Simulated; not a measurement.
# KAs4O6Br, BLYP: a self-consistent calculation at fixed positions

Program: an electronic-structure code (development build), plane waves with its own PAW datasets. The cell matches entry 9017773 of the Crystallography Open Database, at 1.028 times its volume per atom.

## Input

Lengths are in Å, energies in eV and positions fractional. Keys for the starting density, mixing and convergence are left out.

```yaml
crystal:
  lattice:
    - [5.306415, 0.0, 0.0]
    - [-2.653208, 4.595495, 0.0]
    - [0.0, 0.0, 9.039176]
  atoms:
    - { symbol: K, position: [0.0, 0.0, 0.5] }
    - { symbol: As, position: [0.33333, 0.66667, 0.20796] }
    - { symbol: As, position: [0.66666, 0.33333, 0.20796] }
    - { symbol: As, position: [0.33333, 0.66667, 0.79204] }
    - { symbol: As, position: [0.66667, 0.33334, 0.79204] }
    - { symbol: O, position: [0.5, 0.0, 0.3171] }
    - { symbol: O, position: [0.5, 0.5, 0.3171] }
    - { symbol: O, position: [0.0, 0.5, 0.3171] }
    - { symbol: O, position: [0.0, 0.5, 0.6829] }
    - { symbol: O, position: [0.5, 0.5, 0.6829] }
    - { symbol: O, position: [0.5, 0.0, 0.6829] }
    - { symbol: Br, position: [0.0, 0.0, 0.0] }
kpoints:
  mp_grid: { grid: [4, 4, 2], shift: [0.0, 0.0, 0.0] }
magnetization:
  spin_polarized: false
scf:
  occupations: { method: fermi_dirac, width: 0.0666 }
  lower_state_search: "off"
hamiltonian:
  pseudopotentials: { kind: paw }
  xc: blyp
basis:
  ecutwfc: 420
```

## Result

- Free energy: -27222.3672 eV per cell, -2268.5306 eV per atom (its zero depends on the PAW datasets)
- Energy extrapolated to zero smearing: -27222.3672 eV per cell
- Valence electrons: 112
- k-points at the start of the run: 8
- Spin: not polarised

Electrons near each atom are the smooth valence density's integral over a sphere (radii in Å: K 1.40, As 1.40, O 0.95, Br 1.40). The spheres may overlap, only waves up to 11 Å⁻¹ are summed, and the values aren't ionic charges.

| Atom | Electrons |
|---|---|
| K 1 | 7.76 |
| As 2 | 14.92 |
| As 3 | 14.92 |
| As 4 | 14.92 |
| As 5 | 14.92 |
| O 6 | 5.77 |
| O 7 | 5.77 |
| O 8 | 5.77 |
| O 9 | 5.77 |
| O 10 | 5.77 |
| O 11 | 5.77 |
| Br 12 | 6.06 |

Long-wave Fourier components of the smooth valence density, as its integral over the cell times exp(-iG·r), in electrons:

| h k l | d, Å | Re | Im |
|---|---|---|---|
| 0 0 1 | 9.039 | -1.44 | 0.00 |
| 0 1 0 | 4.596 | -23.4 | 0.00 |
| 1 0 0 | 4.596 | -23.4 | 0.00 |
| 1 -1 0 | 4.596 | -23.4 | 0.00 |
| 0 0 2 | 4.520 | -50.9 | 0.00 |
| 0 1 1 | 4.096 | -3.81 | 0.00 |
| 0 1 -1 | 4.096 | -3.81 | 0.00 |
| 1 0 1 | 4.096 | -3.81 | 0.00 |
| 1 0 -1 | 4.096 | -3.81 | 0.00 |
| 1 -1 1 | 4.096 | -3.81 | 0.00 |
| 1 -1 -1 | 4.096 | -3.81 | 0.00 |
| 0 1 2 | 3.222 | 32.5 | 0.00 |
| 0 1 -2 | 3.222 | 32.5 | 0.00 |
| 1 0 2 | 3.222 | 32.5 | 0.00 |

This state isn't known to be the ground state.
